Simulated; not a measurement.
# Ce2As2, PBE: a self-consistent calculation at fixed positions

Program: an electronic-structure code (development build), plane waves with its own PAW datasets. The cell is a known structure type with other elements put in, at an estimated volume. It was generated, and needn't be a real material.

## Input

Lengths are in Å, energies in eV and positions fractional. Keys for the starting density, mixing and convergence are left out.

```yaml
crystal:
  lattice:
    - [2.98451774, 2.98451774, 0.0]
    - [-2.98451774, 2.98451774, 0.0]
    - [0.0, 0.0, 5.96903547]
  atoms:
    - { symbol: Ce, position: [0.0, 0.0, 0.0], spin: -1.0 }
    - { symbol: Ce, position: [0.5, 0.5, 0.5], spin: -1.0 }
    - { symbol: As, position: [0.0, 0.0, 0.5] }
    - { symbol: As, position: [0.5, 0.5, 0.0] }
kpoints:
  mp_grid: { grid: [4, 4, 3], shift: [0.5, 0.5, 0.0] }
magnetization:
  spin_polarized: true
scf:
  occupations: { method: fermi_dirac }
hamiltonian:
  pseudopotentials: { kind: paw }
  xc: pbe
basis:
  ecutwfc: 420
```

## Result

- Free energy: -22869.3450 eV per cell, -5717.3362 eV per atom (its zero depends on the PAW datasets)
- Energy extrapolated to zero smearing: -22869.1591 eV per cell
- Valence electrons: 54
- k-points at the start of the run: 6
- Spin: collinear
- Total spin moment of the cell: about -1.5 μB

Electrons near each atom are the smooth valence density's integral over a sphere (radii in Å: Ce 1.40, As 1.40). The spheres may overlap, only waves up to 11 Å⁻¹ are summed, and the values aren't ionic charges. The spin moments are the program's own, from other spheres that don't overlap.

| Atom | Electrons | Spin moment, μB |
|---|---|---|
| Ce 1 | 9.31 | -0.66 |
| Ce 2 | 9.31 | -0.66 |
| As 3 | 14.24 | 0.03 |
| As 4 | 14.24 | 0.03 |

Long-wave Fourier components of the smooth valence density, as its integral over the cell times exp(-iG·r), in electrons:

| h k l | d, Å | Re | Im |
|---|---|---|---|
| 0 1 1 | 3.446 | -10.8 | 0.00 |
| 0 1 -1 | 3.446 | -10.8 | 0.00 |
| 1 0 1 | 3.446 | -10.8 | 0.00 |
| 1 0 -1 | 3.446 | -10.8 | 0.00 |
| 1 1 0 | 2.985 | 29.1 | 0.00 |
| 1 -1 0 | 2.985 | 29.1 | 0.00 |
| 0 0 2 | 2.985 | 29.1 | 0.00 |
| 2 0 0 | 2.110 | 18.8 | 0.00 |
| 0 2 0 | 2.110 | 18.8 | 0.00 |
| 1 1 2 | 2.110 | 18.8 | 0.00 |
| 1 1 -2 | 2.110 | 18.8 | 0.00 |
| 1 -1 2 | 2.110 | 18.8 | 0.00 |
| 1 -1 -2 | 2.110 | 18.8 | 0.00 |
| 2 -1 1 | 1.800 | -10.9 | 0.00 |

This state isn't known to be the ground state. An open f shell has many self-consistent states, and a run often ends in a higher one.
